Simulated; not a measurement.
# SmCr2In, PBE: a self-consistent calculation at fixed positions

Program: an electronic-structure code (development build), plane waves with its own PAW datasets. The cell is a known structure type with other elements put in, then strained and with its atoms displaced. It was generated, and needn't be a real material.

## Input

Lengths are in Å, energies in eV and positions fractional. Keys for the starting density, mixing and convergence are left out.

```yaml
crystal:
  lattice:
    - [0.194848, 3.359925, 3.423263]
    - [3.615539, 0.085561, 3.53255]
    - [3.580424, 3.434097, 0.120676]
  atoms:
    - { symbol: Sm, position: [0.486775, 0.564699, 0.469738] }
    - { symbol: Cr, position: [0.249545, 0.280713, 0.263437] }
    - { symbol: Cr, position: [0.799742, 0.772817, 0.712417] }
    - { symbol: In, position: [0.023317, 0.026813, 0.943591] }
kpoints:
  mp_grid: { grid: [5, 5, 5], shift: [0.5, 0.0, 0.5] }
magnetization:
  spin_polarized: false
scf:
  occupations: { method: fermi_dirac }
  lower_state_search: "off"
hamiltonian:
  pseudopotentials: { kind: paw }
  xc: pbe
basis:
  ecutwfc: 420
```

## Result

- Free energy: -20590.8949 eV per cell, -5147.7237 eV per atom (its zero depends on the PAW datasets)
- Energy extrapolated to zero smearing: -20590.5238 eV per cell
- Valence electrons: 57
- k-points at the start of the run: 63
- Spin: not polarised

Electrons near each atom are the smooth valence density's integral over a sphere (radii in Å: Sm 1.40, Cr 1.40, In 1.40). The spheres may overlap, only waves up to 11 Å⁻¹ are summed, and the values aren't ionic charges.

| Atom | Electrons |
|---|---|
| Sm 1 | 13.93 |
| Cr 2 | 13.11 |
| Cr 3 | 13.12 |
| In 4 | 11.58 |

Long-wave Fourier components of the smooth valence density, as its integral over the cell times exp(-iG·r), in electrons:

| h k l | d, Å | Re | Im |
|---|---|---|---|
| 1 1 1 | 4.102 | -0.99 | 1.70 |
| 0 1 0 | 3.969 | -1.38 | 2.86 |
| 0 0 1 | 3.920 | -5.48 | 0.90 |
| 1 0 0 | 3.808 | 1.79 | -2.75 |
| 0 1 1 | 3.492 | -2.02 | 1.31 |
| 1 1 0 | 3.412 | -1.84 | 0.68 |
| 1 0 1 | 3.352 | -2.66 | 5.93 |
| 1 2 1 | 2.526 | 27.4 | -11.1 |
| 1 1 2 | 2.476 | 28.3 | 0.05 |
| 2 1 1 | 2.392 | 26.8 | -7.04 |
| 0 1 -1 | 2.390 | 25.7 | -10.4 |
| 1 -1 0 | 2.364 | 26.8 | 3.40 |
| 1 0 -1 | 2.363 | 25.9 | -6.85 |
| 1 2 2 | 2.162 | -3.11 | 4.19 |

This state isn't known to be the ground state.
